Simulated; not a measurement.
# Se4Gd2PdAg, r2SCAN: a self-consistent calculation at fixed positions

Program: an electronic-structure code (development build), plane waves with its own PAW datasets. The cell is a crystal's, with a point defect. It was generated, and needn't be a real material.

## Input

Lengths are in Å, energies in eV and positions fractional. Keys for the starting density, mixing and convergence are left out.

```yaml
crystal:
  lattice:
    - [-0.080965, 7.537912, -0.083966]
    - [7.744347, -0.080965, -0.05477]
    - [3.874256, 3.793728, -6.165588]
  atoms:
    - { symbol: Se, position: [0.753752, 0.75091, 0.47278] }
    - { symbol: Se, position: [0.540243, 0.04146, 0.95344] }
    - { symbol: Gd, position: [0.009715, 0.01729, 0.967156] }
    - { symbol: Gd, position: [0.741501, 0.278505, 0.510957] }
    - { symbol: Pd, position: [0.534698, 0.516311, 0.918088] }
    - { symbol: Ag, position: [0.282641, 0.778319, 0.429753] }
    - { symbol: Se, position: [0.243584, 0.233674, 0.528622] }
    - { symbol: Se, position: [0.976264, 0.493194, 0.033335] }
kpoints:
  mp_grid: { grid: [3, 3, 3], shift: [0.0, 0.0, 0.5] }
magnetization:
  spin_polarized: false
scf:
  occupations: { method: gaussian, width: 0.0851 }
  lower_state_search: standard
hamiltonian:
  pseudopotentials: { kind: paw }
  xc: r2scan
basis:
  ecutwfc: 500
```

## Result

- Free energy: -55180.3630 eV per cell, -6897.5454 eV per atom (its zero depends on the PAW datasets)
- Energy extrapolated to zero smearing: -55180.3337 eV per cell
- Valence electrons: 137
- k-points at the start of the run: 14
- Spin: not polarised

Electrons near each atom are the smooth valence density's integral over a sphere (radii in Å: Se 1.40, Gd 1.40, Pd 1.40, Ag 1.40). The spheres may overlap, only waves up to 11 Å⁻¹ are summed, and the values aren't ionic charges.

| Atom | Electrons |
|---|---|
| Se 1 | 14.83 |
| Se 2 | 14.91 |
| Gd 3 | 15.66 |
| Gd 4 | 15.65 |
| Pd 5 | 16.79 |
| Ag 6 | 17.69 |
| Se 7 | 14.92 |
| Se 8 | 14.81 |

Long-wave Fourier components of the smooth valence density, as its integral over the cell times exp(-iG·r), in electrons:

| h k l | d, Å | Re | Im |
|---|---|---|---|
| 0 1 1 | 6.579 | 12.5 | -3.57 |
| 0 1 0 | 6.493 | 0.48 | -2.59 |
| 1 0 1 | 6.474 | -0.35 | -2.56 |
| 1 0 0 | 6.347 | -3.58 | 6.88 |
| 0 0 1 | 6.095 | -2.23 | 6.12 |
| 1 -1 0 | 5.459 | -0.63 | -6.81 |
| 1 1 1 | 5.343 | -0.77 | 10.2 |
| 1 -1 1 | 4.078 | 1.28 | 15.6 |
| 1 1 2 | 4.070 | -1.62 | 16.9 |
| 1 -1 -1 | 4.054 | -0.51 | -12.7 |
| 1 1 0 | 3.968 | 2.96 | -11.3 |
| 0 2 1 | 3.871 | 101 | -2.01 |
| 2 0 1 | 3.768 | 102 | 1.78 |
| 0 1 2 | 3.619 | -16.5 | 0.62 |

This state isn't known to be the ground state.
